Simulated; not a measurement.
# O4Ag2Ga2, r2SCANh: a self-consistent calculation at fixed positions

Program: an electronic-structure code (development build), plane waves with its own PAW datasets. The cell is strained, with displaced atoms. It was generated, and needn't be a real material.

## Input

Lengths are in Å, energies in eV and positions fractional. Keys for the starting density, mixing and convergence are left out.

```yaml
crystal:
  lattice:
    - [2.896077, 0.10135, 0.017723]
    - [-1.360267, 2.620729, -0.038901]
    - [0.072335, -0.141572, 12.362224]
  atoms:
    - { symbol: O, position: [0.369536, 0.687259, 0.08] }
    - { symbol: O, position: [0.666554, 0.310381, 0.579223] }
    - { symbol: O, position: [0.349609, 0.695203, 0.429527] }
    - { symbol: O, position: [0.642477, 0.334953, 0.927392] }
    - { symbol: Ag, position: [0.33631, 0.733176, 0.248811] }
    - { symbol: Ag, position: [0.61743, 0.294735, 0.757187] }
    - { symbol: Ga, position: [0.956169, 0.007973, 0.003117] }
    - { symbol: Ga, position: [0.953672, 0.005207, 0.507145] }
kpoints:
  mp_grid: { grid: [5, 5, 1], shift: [0, 0, 0] }
magnetization:
  spin_polarized: false
scf:
  occupations: { method: gaussian, width: 0.0488 }
hamiltonian:
  pseudopotentials: { kind: paw }
  xc: r2scanh
basis:
  ecutwfc: 500
```

## Result

The hybrid ran on the mesh above. Its free energy and density were then corrected to a 7×7×2 mesh, by adding the change that an r2SCAN run showed between the two meshes.

- Free energy: -25060.4580 eV per cell, -3132.5573 eV per atom (its zero depends on the PAW datasets)
- Valence electrons: 88
- k-points at the start of the run: 13
- Spin: not polarised

Electrons near each atom are the smooth valence density's integral over a sphere (radii in Å: O 0.95, Ag 1.40, Ga 1.40). The spheres may overlap, only waves up to 11 Å⁻¹ are summed, and the values aren't ionic charges.

| Atom | Electrons |
|---|---|
| O 1 | 5.83 |
| O 2 | 5.88 |
| O 3 | 5.79 |
| O 4 | 5.83 |
| Ag 5 | 18.07 |
| Ag 6 | 18.06 |
| Ga 7 | 13.18 |
| Ga 8 | 13.51 |

Long-wave Fourier components of the smooth valence density, as the integral over the cell of the density times exp(-iG·r), in electrons:

| h k l | d, Å | Re | Im |
|---|---|---|---|
| 0 0 1 | 12.359 | 0.91 | 0.34 |
| 0 0 2 | 6.179 | 2.32 | -0.87 |
| 0 0 3 | 4.120 | -2.58 | 0.94 |
| 0 0 4 | 3.090 | 37.8 | -3.68 |
| 0 1 0 | 2.666 | 5.79 | -0.01 |
| 0 1 -1 | 2.619 | -29.8 | 1.50 |
| 1 0 0 | 2.617 | -8.01 | 3.03 |
| 0 1 1 | 2.594 | 27.9 | -2.54 |
| 1 0 1 | 2.561 | -24.0 | -1.73 |
| 1 0 -1 | 2.560 | 21.7 | 2.26 |
| 1 -1 0 | 2.472 | -5.58 | 2.06 |
| 0 0 5 | 2.472 | 2.80 | 0.66 |
| 0 1 -2 | 2.469 | 15.7 | 0.56 |
| 1 -1 1 | 2.434 | 23.0 | 3.16 |

This state isn't known to be the ground state.
